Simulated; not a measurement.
# Mn2Sb2Pd4, a composed functional: a self-consistent calculation at fixed positions

Program: an electronic-structure code (development build), plane waves with its own PAW datasets. The cell is strained, with displaced atoms. It was generated, and needn't be a real material.

## Input

Lengths are in Å, energies in eV and positions fractional. Keys for the starting density, mixing and convergence are left out.

```yaml
crystal:
  lattice:
    - [-3.400765, 0.009683, 3.348359]
    - [3.323329, 0.060479, 3.270923]
    - [0.050795, 6.584371, 0.070162]
  atoms:
    - { symbol: Mn, position: [0.977992, 0.000935, 0.024753] }
    - { symbol: Mn, position: [0.533465, 0.500935, 0.533613] }
    - { symbol: Sb, position: [0.070565, 0.991687, 0.508297] }
    - { symbol: Sb, position: [0.489686, 0.490181, 0.019921] }
    - { symbol: Pd, position: [0.938538, 0.496896, 0.22638] }
    - { symbol: Pd, position: [0.551738, 0.988927, 0.723107] }
    - { symbol: Pd, position: [0.003254, 0.498678, 0.786228] }
    - { symbol: Pd, position: [0.516615, 0.021052, 0.213457] }
kpoints:
  mp_grid: { grid: [4, 4, 3], shift: [0.0, 0.0, 0.0] }
magnetization:
  spin_polarized: false
scf:
  occupations: { method: fermi_dirac }
  lower_state_search: "off"
hamiltonian:
  pseudopotentials: { kind: paw }
  xc: { exchange: r2scan, correlation: pbe }
basis:
  ecutwfc: 500
```

## Result

- Free energy: -48741.2099 eV per cell, -6092.6512 eV per atom (its zero depends on the PAW datasets)
- Energy extrapolated to zero smearing: -48741.0511 eV per cell
- Valence electrons: 132
- k-points at the start of the run: 26
- Spin: not polarised

Electrons near each atom are the smooth valence density's integral over a sphere (radii in Å: Mn 1.40, Sb 1.40, Pd 1.40). The spheres may overlap, only waves up to 11 Å⁻¹ are summed, and the values aren't ionic charges.

| Atom | Electrons |
|---|---|
| Mn 1 | 14.18 |
| Mn 2 | 14.04 |
| Sb 3 | 13.00 |
| Sb 4 | 13.17 |
| Pd 5 | 17.35 |
| Pd 6 | 17.28 |
| Pd 7 | 17.25 |
| Pd 8 | 17.37 |

Long-wave Fourier components of the smooth valence density, as the integral over the cell of the density times exp(-iG·r), in electrons:

| h k l | d, Å | Re | Im |
|---|---|---|---|
| 0 0 1 | 6.583 | 7.14 | -0.24 |
| 1 0 0 | 4.772 | -1.17 | 10.4 |
| 0 1 0 | 4.661 | -0.12 | -1.47 |
| 1 0 1 | 3.872 | 9.30 | 2.18 |
| 1 0 -1 | 3.855 | 4.57 | 4.49 |
| 0 1 1 | 3.852 | -5.14 | -3.99 |
| 0 1 -1 | 3.758 | 0.94 | 0.06 |
| 1 -1 0 | 3.361 | -8.99 | -4.90 |
| 1 1 0 | 3.308 | -8.55 | -2.02 |
| 0 0 2 | 3.291 | -7.12 | -19.2 |
| 1 -1 -1 | 3.013 | 4.49 | 6.46 |
| 1 1 1 | 2.982 | -8.05 | 6.47 |
| 1 -1 1 | 2.975 | -12.2 | 6.34 |
| 1 1 -1 | 2.931 | -0.19 | 8.37 |

This state isn't known to be the ground state. Spin polarisation was switched off, and a magnetic state may lie much lower.
